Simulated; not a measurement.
# Si4H4La2, r2SCAN with spin-orbit coupling: a self-consistent calculation at fixed positions

Program: an electronic-structure code (development build), plane waves with its own PAW datasets. The cell is a known structure type with other elements put in, at an estimated volume. It was generated, and needn't be a real material.

## Input

Lengths are in Å, energies in eV and positions fractional. Keys for the starting density, mixing and convergence are left out.

```yaml
crystal:
  lattice:
    - [0.0, 3.83448, 0.0]
    - [3.918325, 0.0, 0.0]
    - [1.959162, 1.91724, -9.7306]
  atoms:
    - { symbol: Si, position: [0.606, 0.356, 0.288] }
    - { symbol: Si, position: [0.394, 0.644, 0.712] }
    - { symbol: H, position: [0.9629, 0.7129, 0.5742] }
    - { symbol: H, position: [0.0371, 0.2871, 0.4258] }
    - { symbol: H, position: [0.4619, 0.2119, 0.5762] }
    - { symbol: H, position: [0.5381, 0.7881, 0.4238] }
    - { symbol: La, position: [0.165, 0.915, 0.17] }
    - { symbol: La, position: [0.835, 0.085, 0.83] }
    - { symbol: Si, position: [0.716, 0.466, 0.068] }
    - { symbol: Si, position: [0.284, 0.534, 0.932] }
kpoints:
  mp_grid: { grid: [5, 5, 2], shift: [0.5, 0.0, 0.0] }
magnetization:
  noncollinear: true
  spin_orbit: true
scf:
  occupations: { method: fermi_dirac }
hamiltonian:
  pseudopotentials: { kind: paw_fr }
  xc: r2scan
basis:
  ecutwfc: 500
```

## Result

- Free energy: -15115.6740 eV per cell, -1511.5674 eV per atom (its zero depends on the PAW datasets)
- Energy extrapolated to zero smearing: -15115.6241 eV per cell
- Valence electrons: 42
- k-points at the start of the run: 26
- Spin: spinor wavefunctions, with every site's spin moment under 0.01 μB

Electrons near each atom are the smooth valence density's integral over a sphere (radii in Å: Si 1.40, H 0.66, La 1.40). The spheres may overlap, only waves up to 11 Å⁻¹ are summed, and the values aren't ionic charges.

| Atom | Electrons |
|---|---|
| Si 1 | 3.41 |
| Si 2 | 3.41 |
| H 3 | 0.48 |
| H 4 | 0.48 |
| H 5 | 0.48 |
| H 6 | 0.48 |
| La 7 | 8.46 |
| La 8 | 8.46 |
| Si 9 | 4.07 |
| Si 10 | 4.07 |

Long-wave Fourier components of the smooth valence density, as its integral over the cell times exp(-iG·r), in electrons:

| h k l | d, Å | Re | Im |
|---|---|---|---|
| 0 0 1 | 9.731 | 10.9 | 0.00 |
| 0 0 2 | 4.865 | -6.76 | 0.00 |
| 0 1 0 | 3.841 | 3.90 | 0.00 |
| 0 1 1 | 3.841 | 3.91 | 0.00 |
| 1 0 0 | 3.762 | 2.10 | 0.00 |
| 1 0 1 | 3.762 | -2.11 | 0.00 |
| 0 1 2 | 3.354 | -0.07 | 0.00 |
| 0 1 -1 | 3.354 | -0.07 | 0.00 |
| 1 0 2 | 3.301 | -6.37 | 0.00 |
| 1 0 -1 | 3.301 | 6.37 | 0.00 |
| 0 0 3 | 3.244 | -7.25 | 0.00 |
| 0 1 3 | 2.761 | -6.37 | 0.00 |
| 0 1 -2 | 2.761 | -6.38 | 0.00 |
| 1 0 3 | 2.732 | -3.13 | 0.00 |

This state isn't known to be the ground state.
